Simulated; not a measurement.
# AgCF8Au2, PBE: a self-consistent calculation at fixed positions

Program: an electronic-structure code (development build), plane waves with its own PAW datasets. The cell is a crystal's, with a point defect. It was generated, and needn't be a real material.

## Input

Lengths are in Å, energies in eV and positions fractional. Keys for the starting density, mixing and convergence are left out.

```yaml
crystal:
  lattice:
    - [0.000266, 5.556916, 0.006577]
    - [5.554941, 0.000266, 0.003332]
    - [2.774491, 2.772449, -5.200698]
  atoms:
    - { symbol: Ag, position: [0.231227, 0.276123, 0.492691] }
    - { symbol: C, position: [0.73237, 0.75925, 0.481652] }
    - { symbol: F, position: [0.547333, 0.027029, 0.237239] }
    - { symbol: F, position: [0.053041, 0.227025, 0.238709] }
    - { symbol: F, position: [0.200308, 0.737954, 0.221598] }
    - { symbol: F, position: [0.719089, 0.522393, 0.291365] }
    - { symbol: F, position: [0.922858, 0.757681, 0.797555] }
    - { symbol: F, position: [0.451068, 0.025436, 0.738781] }
    - { symbol: F, position: [0.285855, 0.446866, 0.736019] }
    - { symbol: F, position: [0.783561, 0.303721, 0.768039] }
    - { symbol: Au, position: [0.514939, 0.025367, 0.982725] }
    - { symbol: Au, position: [0.968536, 0.487895, 0.995594] }
kpoints:
  mp_grid: { grid: [4, 4, 4], shift: [0.0, 0.0, 0.5] }
magnetization:
  spin_polarized: false
scf:
  occupations: { method: fermi_dirac }
  lower_state_search: "off"
hamiltonian:
  pseudopotentials: { kind: paw }
  xc: pbe
basis:
  ecutwfc: 420
```

## Result

- Free energy: -40585.1424 eV per cell, -3382.0952 eV per atom (its zero depends on the PAW datasets)
- Energy extrapolated to zero smearing: -40585.0368 eV per cell
- Valence electrons: 117
- k-points at the start of the run: 32
- Spin: not polarised

Electrons near each atom are the smooth valence density's integral over a sphere (radii in Å: Ag 1.40, C 1.06, F 0.96, Au 1.40). The spheres may overlap, only waves up to 11 Å⁻¹ are summed, and the values aren't ionic charges.

| Atom | Electrons |
|---|---|
| Ag 1 | 17.82 |
| C 2 | 2.75 |
| F 3 | 6.84 |
| F 4 | 6.75 |
| F 5 | 6.71 |
| F 6 | 6.67 |
| F 7 | 7.06 |
| F 8 | 6.83 |
| F 9 | 6.69 |
| F 10 | 6.89 |
| Au 11 | 19.61 |
| Au 12 | 19.35 |

Long-wave Fourier components of the smooth valence density, as its integral over the cell times exp(-iG·r), in electrons:

| h k l | d, Å | Re | Im |
|---|---|---|---|
| 0 0 1 | 5.206 | 14.0 | 0.97 |
| 1 0 0 | 4.907 | 1.48 | -7.53 |
| 0 1 0 | 4.903 | -3.71 | -19.3 |
| 0 1 1 | 4.899 | 6.87 | 10.2 |
| 1 0 1 | 4.897 | -0.43 | 14.1 |
| 1 1 1 | 3.929 | -23.0 | -2.45 |
| 1 -1 0 | 3.928 | -23.1 | -2.56 |
| 1 1 0 | 3.140 | -42.5 | 0.72 |
| 1 -1 -1 | 3.137 | -42.4 | -5.71 |
| 1 -1 1 | 3.135 | -37.0 | -7.11 |
| 1 1 2 | 3.132 | -32.3 | -4.80 |
| 1 0 -1 | 2.947 | 2.61 | 15.7 |
| 0 1 -1 | 2.945 | 1.32 | 10.1 |
| 0 1 2 | 2.942 | -2.63 | -11.4 |

This state isn't known to be the ground state.
